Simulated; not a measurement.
# GeK2Cl6, PBE: a self-consistent calculation at fixed positions

Program: an electronic-structure code (development build), plane waves with its own PAW datasets. The cell is a known structure type with other elements put in, then strained and with its atoms displaced. It was generated, and needn't be a real material.

## Input

Lengths are in Å, energies in eV and positions fractional. Keys for the starting density, mixing and convergence are left out.

```yaml
crystal:
  lattice:
    - [-0.001032, 4.803432, 4.856567]
    - [4.854446, -0.018588, 4.874123]
    - [4.884473, 4.851015, -0.048615]
  atoms:
    - { symbol: Ge, position: [0.987744, 0.013241, 0.992081] }
    - { symbol: K, position: [0.245176, 0.250964, 0.270867] }
    - { symbol: K, position: [0.747512, 0.752799, 0.758012] }
    - { symbol: Cl, position: [0.766808, 0.240673, 0.248664] }
    - { symbol: Cl, position: [0.248066, 0.758762, 0.228661] }
    - { symbol: Cl, position: [0.248412, 0.757182, 0.757477] }
    - { symbol: Cl, position: [0.73769, 0.242992, 0.781521] }
    - { symbol: Cl, position: [0.237907, 0.252903, 0.751966] }
    - { symbol: Cl, position: [0.738794, 0.764439, 0.249435] }
kpoints:
  mp_grid: { grid: [3, 3, 3], shift: [0.5, 0.5, 0.0] }
magnetization:
  spin_polarized: false
scf:
  occupations: { method: fermi_dirac }
  lower_state_search: "off"
hamiltonian:
  pseudopotentials: { kind: paw }
  xc: pbe
basis:
  ecutwfc: 420
```

## Result

- Free energy: -13859.5145 eV per cell, -1539.9461 eV per atom (its zero depends on the PAW datasets)
- Energy extrapolated to zero smearing: -13859.5144 eV per cell
- Valence electrons: 74
- k-points at the start of the run: 14
- Spin: not polarised

Electrons near each atom are the smooth valence density's integral over a sphere (radii in Å: Ge 1.40, K 1.40, Cl 1.28). The spheres may overlap, only waves up to 11 Å⁻¹ are summed, and the values aren't ionic charges.

| Atom | Electrons |
|---|---|
| Ge 1 | 12.95 |
| K 2 | 7.80 |
| K 3 | 7.79 |
| Cl 4 | 6.21 |
| Cl 5 | 6.20 |
| Cl 6 | 6.20 |
| Cl 7 | 6.24 |
| Cl 8 | 6.20 |
| Cl 9 | 6.19 |

Long-wave Fourier components of the smooth valence density, as its integral over the cell times exp(-iG·r), in electrons:

| h k l | d, Å | Re | Im |
|---|---|---|---|
| 0 0 1 | 5.667 | 13.9 | 0.51 |
| 0 1 0 | 5.620 | 13.8 | -0.96 |
| 1 0 0 | 5.593 | 12.5 | 0.83 |
| 1 1 1 | 5.592 | 14.1 | 0.44 |
| 1 1 0 | 4.889 | 8.62 | -0.46 |
| 0 1 1 | 4.870 | 8.69 | 0.12 |
| 1 0 1 | 4.836 | 8.70 | 2.29 |
| 0 1 -1 | 3.462 | 13.1 | -0.05 |
| 1 0 -1 | 3.461 | 12.7 | 1.77 |
| 1 1 2 | 3.442 | 13.1 | -0.01 |
| 1 2 1 | 3.439 | 12.9 | -0.64 |
| 1 -1 0 | 3.421 | 12.8 | 3.10 |
| 2 1 1 | 3.415 | 12.8 | -1.44 |
| 1 1 -1 | 2.962 | 11.5 | -0.36 |

This state isn't known to be the ground state.
